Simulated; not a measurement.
# Ni4Cr2, PBEsol: a self-consistent calculation at fixed positions

Program: an electronic-structure code (development build), plane waves with its own PAW datasets. The cell is a known structure type with other elements put in, at an estimated volume. It was generated, and needn't be a real material.

## Input

Lengths are in Å, energies in eV and positions fractional. Keys for the starting density, mixing and convergence are left out.

```yaml
crystal:
  lattice:
    - [0.0, 3.143514, 3.143514]
    - [3.143514, 0.0, 3.143514]
    - [3.143514, 3.143514, 0.0]
  atoms:
    - { symbol: Ni, position: [0.625, 0.625, 0.625] }
    - { symbol: Ni, position: [0.125, 0.625, 0.625] }
    - { symbol: Ni, position: [0.625, 0.625, 0.125] }
    - { symbol: Ni, position: [0.625, 0.125, 0.625] }
    - { symbol: Cr, position: [0.0, 0.0, 0.0] }
    - { symbol: Cr, position: [0.25, 0.25, 0.25] }
kpoints:
  mp_grid: { grid: [5, 5, 5], shift: [0.0, 0.0, 0.0] }
magnetization:
  spin_polarized: false
scf:
  occupations: { method: fermi_dirac }
  lower_state_search: "off"
hamiltonian:
  pseudopotentials: { kind: paw }
  xc: pbesol
basis:
  ecutwfc: 420
```

## Result

- Free energy: -29916.9107 eV per cell, -4986.1518 eV per atom (its zero depends on the PAW datasets)
- Energy extrapolated to zero smearing: -29916.7598 eV per cell
- Valence electrons: 100
- k-points at the start of the run: 10
- Spin: not polarised

Electrons near each atom are the smooth valence density's integral over a sphere (radii in Å: Ni 1.38, Cr 1.40). The spheres may overlap, only waves up to 11 Å⁻¹ are summed, and the values aren't ionic charges.

| Atom | Electrons |
|---|---|
| Ni 1 | 18.64 |
| Ni 2 | 18.64 |
| Ni 3 | 18.64 |
| Ni 4 | 18.64 |
| Cr 5 | 13.63 |
| Cr 6 | 13.63 |

Long-wave Fourier components of the smooth valence density, as the integral over the cell of the density times exp(-iG·r), in electrons:

| h k l | d, Å | Re | Im |
|---|---|---|---|
| 0 0 1 | 3.630 | -10.3 | 10.3 |
| 0 1 0 | 3.630 | -10.3 | 10.3 |
| 1 0 0 | 3.630 | -10.3 | 10.3 |
| 1 1 1 | 3.630 | -10.3 | -10.3 |
| 1 2 1 | 2.223 | 14.6 | 0.00 |
| 2 1 1 | 2.223 | 14.6 | 0.00 |
| 0 1 -1 | 2.223 | 14.6 | 0.00 |
| 1 0 -1 | 2.223 | 14.6 | 0.00 |
| 1 1 2 | 2.223 | 14.6 | 0.00 |
| 1 -1 0 | 2.223 | 14.6 | 0.00 |
| 0 1 2 | 1.896 | 20.2 | 20.2 |
| 0 2 1 | 1.896 | 20.2 | 20.2 |
| 1 0 2 | 1.896 | 20.2 | 20.2 |
| 1 1 -1 | 1.896 | 20.2 | -20.2 |

This state isn't known to be the ground state. Spin polarisation was switched off, and a magnetic state may lie much lower.
